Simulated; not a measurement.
# O8As2B2, r2SCAN: a self-consistent calculation at fixed positions

Program: an electronic-structure code (development build), plane waves with its own PAW datasets. The cell is disordered. It was generated, and needn't be a real material.

## Input

Lengths are in Å, energies in eV and positions fractional. Keys for the starting density, mixing and convergence are left out.

```yaml
crystal:
  lattice:
    - [5.709866, 0.748211, 0.647422]
    - [-0.098557, 5.012238, 0.165259]
    - [-0.600349, 0.324717, 4.776577]
  atoms:
    - { symbol: O, position: [0.687058, 0.692331, 0.432564] }
    - { symbol: O, position: [0.957637, 0.100917, 0.759431] }
    - { symbol: O, position: [0.150048, 0.419482, 0.600121] }
    - { symbol: O, position: [0.346847, 0.148347, 0.387746] }
    - { symbol: O, position: [0.691615, 0.09479, 0.48421] }
    - { symbol: O, position: [0.86028, 0.295282, 0.168328] }
    - { symbol: O, position: [0.502535, 0.440984, 0.6893] }
    - { symbol: O, position: [0.18908, 0.251635, 0.006181] }
    - { symbol: As, position: [0.066171, 0.836498, 0.281534] }
    - { symbol: As, position: [0.583076, 0.009933, 0.989832] }
    - { symbol: B, position: [0.246242, 0.773441, 0.792477] }
    - { symbol: B, position: [0.876411, 0.625419, 0.836284] }
kpoints:
  mp_grid: { grid: [3, 4, 4], shift: [0.5, 0.0, 0.0] }
magnetization:
  spin_polarized: false
scf:
  occupations: { method: cold, width: 0.0551 }
  lower_state_search: "off"
hamiltonian:
  pseudopotentials: { kind: paw }
  xc: r2scan
basis:
  ecutwfc: 500
```

## Result

- Free energy: -14550.0665 eV per cell, -1212.5055 eV per atom (its zero depends on the PAW datasets)
- Energy extrapolated to zero smearing: -14550.0672 eV per cell
- Valence electrons: 84
- k-points at the start of the run: 26
- Spin: not polarised

Electrons near each atom are the smooth valence density's integral over a sphere (radii in Å: O 0.95, As 1.40, B 1.15). The spheres may overlap, only waves up to 11 Å⁻¹ are summed, and the values aren't ionic charges.

| Atom | Electrons |
|---|---|
| O 1 | 5.28 |
| O 2 | 5.31 |
| O 3 | 5.27 |
| O 4 | 5.28 |
| O 5 | 5.24 |
| O 6 | 5.29 |
| O 7 | 5.26 |
| O 8 | 5.27 |
| As 9 | 13.39 |
| As 10 | 13.37 |
| B 11 | 2.01 |
| B 12 | 1.95 |

Long-wave Fourier components of the smooth valence density, as its integral over the cell times exp(-iG·r), in electrons:

| h k l | d, Å | Re | Im |
|---|---|---|---|
| 1 0 0 | 5.757 | 3.59 | 2.48 |
| 0 1 0 | 4.957 | 16.4 | -7.03 |
| 0 0 1 | 4.799 | -0.71 | -5.36 |
| 1 1 0 | 3.989 | -4.60 | 9.99 |
| 1 0 -1 | 3.714 | -1.96 | 9.38 |
| 1 0 1 | 3.659 | -2.76 | -6.22 |
| 0 1 1 | 3.641 | 16.9 | -13.2 |
| 1 -1 0 | 3.561 | -0.54 | 0.99 |
| 0 1 -1 | 3.283 | 1.58 | 3.52 |
| 1 1 1 | 3.183 | -5.67 | -3.25 |
| 1 -1 -1 | 2.981 | 4.23 | 1.72 |
| 1 1 -1 | 2.963 | -5.93 | -1.69 |
| 2 0 0 | 2.878 | 5.55 | -16.9 |
| 1 -1 1 | 2.752 | -22.3 | 9.75 |

This state isn't known to be the ground state.
